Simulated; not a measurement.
# Al4K4O8, PBE: a self-consistent calculation at fixed positions

Program: an electronic-structure code (development build), plane waves with its own PAW datasets. The cell is a slab in vacuum. It was generated, and needn't be a real material.

## Input

Lengths are in Å, energies in eV and positions fractional. Keys for the starting density, mixing and convergence are left out.

```yaml
crystal:
  lattice:
    - [5.565413, 0.0, 0.0]
    - [2.784144, -4.680985, 0.0]
    - [0.0, 0.0, 19.856101]
  atoms:
    - { symbol: Al, position: [0.356265, 0.46955, 0.201688] }
    - { symbol: Al, position: [0.685114, 0.827587, 0.433351] }
    - { symbol: Al, position: [0.078389, 0.110375, 0.13827] }
    - { symbol: Al, position: [0.383781, 0.456782, 0.375136] }
    - { symbol: K, position: [0.411361, 0.449327, 0.026375] }
    - { symbol: K, position: [0.749482, 0.79863, 0.259321] }
    - { symbol: K, position: [0.714821, 0.771551, 0.091596] }
    - { symbol: K, position: [0.04681, 0.092882, 0.323349] }
    - { symbol: O, position: [0.225225, 0.290222, 0.177159] }
    - { symbol: O, position: [0.517421, 0.660535, 0.399887] }
    - { symbol: O, position: [0.243747, 0.772952, 0.16761] }
    - { symbol: O, position: [0.50929, 0.171472, 0.403033] }
    - { symbol: O, position: [0.075835, 0.087559, 0.056195] }
    - { symbol: O, position: [0.372899, 0.490932, 0.292204] }
    - { symbol: O, position: [0.744713, 0.281533, 0.175412] }
    - { symbol: O, position: [0.038405, 0.666397, 0.402203] }
kpoints:
  mp_grid: { grid: [4, 4, 1], shift: [0.0, 0.0, 0.0] }
magnetization:
  spin_polarized: false
scf:
  occupations: { method: fermi_dirac }
  lower_state_search: "off"
hamiltonian:
  pseudopotentials: { kind: paw }
  xc: pbe
basis:
  ecutwfc: 420
```

## Result

- Free energy: -12853.0604 eV per cell, -803.3163 eV per atom (its zero depends on the PAW datasets)
- Energy extrapolated to zero smearing: -12853.0595 eV per cell
- Valence electrons: 96
- k-points at the start of the run: 10
- Spin: not polarised

Electrons near each atom are the smooth valence density's integral over a sphere (radii in Å: Al 1.40, K 1.40, O 0.95). The spheres may overlap, only waves up to 11 Å⁻¹ are summed, and the values aren't ionic charges.

| Atom | Electrons |
|---|---|
| Al 1 | 5.46 |
| Al 2 | 3.70 |
| Al 3 | 5.32 |
| Al 4 | 6.59 |
| K 5 | 7.79 |
| K 6 | 7.82 |
| K 7 | 7.83 |
| K 8 | 7.83 |
| O 9 | 5.92 |
| O 10 | 5.82 |
| O 11 | 5.94 |
| O 12 | 5.99 |
| O 13 | 5.68 |
| O 14 | 5.84 |
| O 15 | 5.74 |
| O 16 | 5.77 |

Long-wave Fourier components of the smooth valence density, as its integral over the cell times exp(-iG·r), in electrons:

| h k l | d, Å | Re | Im |
|---|---|---|---|
| 0 0 1 | 19.856 | 7.40 | -65.5 |
| 0 0 2 | 9.928 | -7.81 | -0.99 |
| 0 0 3 | 6.619 | 6.46 | -21.3 |
| 0 0 4 | 4.964 | -12.4 | 1.47 |
| 1 1 0 | 4.785 | 7.00 | 6.35 |
| 1 0 0 | 4.783 | -5.44 | -6.32 |
| 0 1 0 | 4.681 | -4.38 | 2.74 |
| 1 1 1 | 4.651 | 7.54 | -9.26 |
| 1 1 -1 | 4.651 | 0.51 | -1.21 |
| 1 0 1 | 4.650 | -0.67 | -1.01 |
| 1 0 -1 | 4.650 | 6.21 | -3.69 |
| 0 1 1 | 4.556 | 2.60 | -3.39 |
| 0 1 -1 | 4.556 | -1.64 | -6.90 |
| 1 1 2 | 4.310 | -7.82 | 0.12 |

This state isn't known to be the ground state.
